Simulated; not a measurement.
# ZrNi2, revPBE: a self-consistent calculation at fixed positions

Program: an electronic-structure code (development build), plane waves with its own PAW datasets. The system is an isolated atom, molecule or cluster in a periodic box.

## Input

Lengths are in Å, energies in eV and positions fractional. Keys for the starting density, mixing and convergence are left out.

```yaml
crystal:
  lattice:
    - [13.881411, 0.0, 0.0]
    - [0.0, 13.881411, 0.0]
    - [0.0, 0.0, 13.881411]
  atoms:
    - { symbol: Zr, position: [0.5, 0.5, 0.5] }
    - { symbol: Ni, position: [0.615850268, 0.548968639, 0.639797933] }
    - { symbol: Ni, position: [0.384149732, 0.548968639, 0.360202067] }
kpoints:
  mp_grid: { grid: [1, 1, 1], shift: [0.0, 0.0, 0.0] }
magnetization:
  spin_polarized: false
scf:
  occupations: { method: fermi_dirac, width: 0.0513 }
  lower_state_search: "off"
hamiltonian:
  pseudopotentials: { kind: paw }
  xc: revpbe
basis:
  ecutwfc: 420
```

## Result

- Free energy: -15866.2032 eV per cell, -5288.7344 eV per atom (its zero depends on the PAW datasets)
- Energy extrapolated to zero smearing: -15866.1981 eV per cell
- Valence electrons: 48
- k-points at the start of the run: 1
- Spin: not polarised

Electrons near each atom are the smooth valence density's integral over a sphere (radii in Å: Zr 1.40, Ni 1.38). The spheres may overlap, only waves up to 11 Å⁻¹ are summed, and the values aren't ionic charges.

| Atom | Electrons |
|---|---|
| Zr 1 | 9.76 |
| Ni 2 | 17.08 |
| Ni 3 | 17.08 |

Long-wave Fourier components of the smooth valence density, as its integral over the cell times exp(-iG·r), in electrons:

| h k l | d, Å | Re | Im |
|---|---|---|---|
| 0 0 1 | 13.881 | -34.1 | 0.00 |
| 0 1 0 | 13.881 | -45.2 | 10.9 |
| 1 0 0 | 13.881 | -37.9 | 0.00 |
| 0 1 1 | 9.816 | 32.2 | -6.91 |
| 0 1 -1 | 9.816 | 32.2 | -6.91 |
| 1 0 1 | 9.816 | 9.60 | 0.00 |
| 1 0 -1 | 9.816 | 45.5 | 0.00 |
| 1 1 0 | 9.816 | 35.8 | -8.04 |
| 1 -1 0 | 9.816 | 35.8 | 8.04 |
| 1 1 1 | 8.014 | -9.29 | -0.17 |
| 1 1 -1 | 8.014 | -42.9 | 10.4 |
| 1 -1 1 | 8.014 | -9.29 | 0.17 |
| 1 -1 -1 | 8.014 | -42.9 | -10.4 |
| 0 0 2 | 6.941 | 3.81 | 0.00 |

This state isn't known to be the ground state.
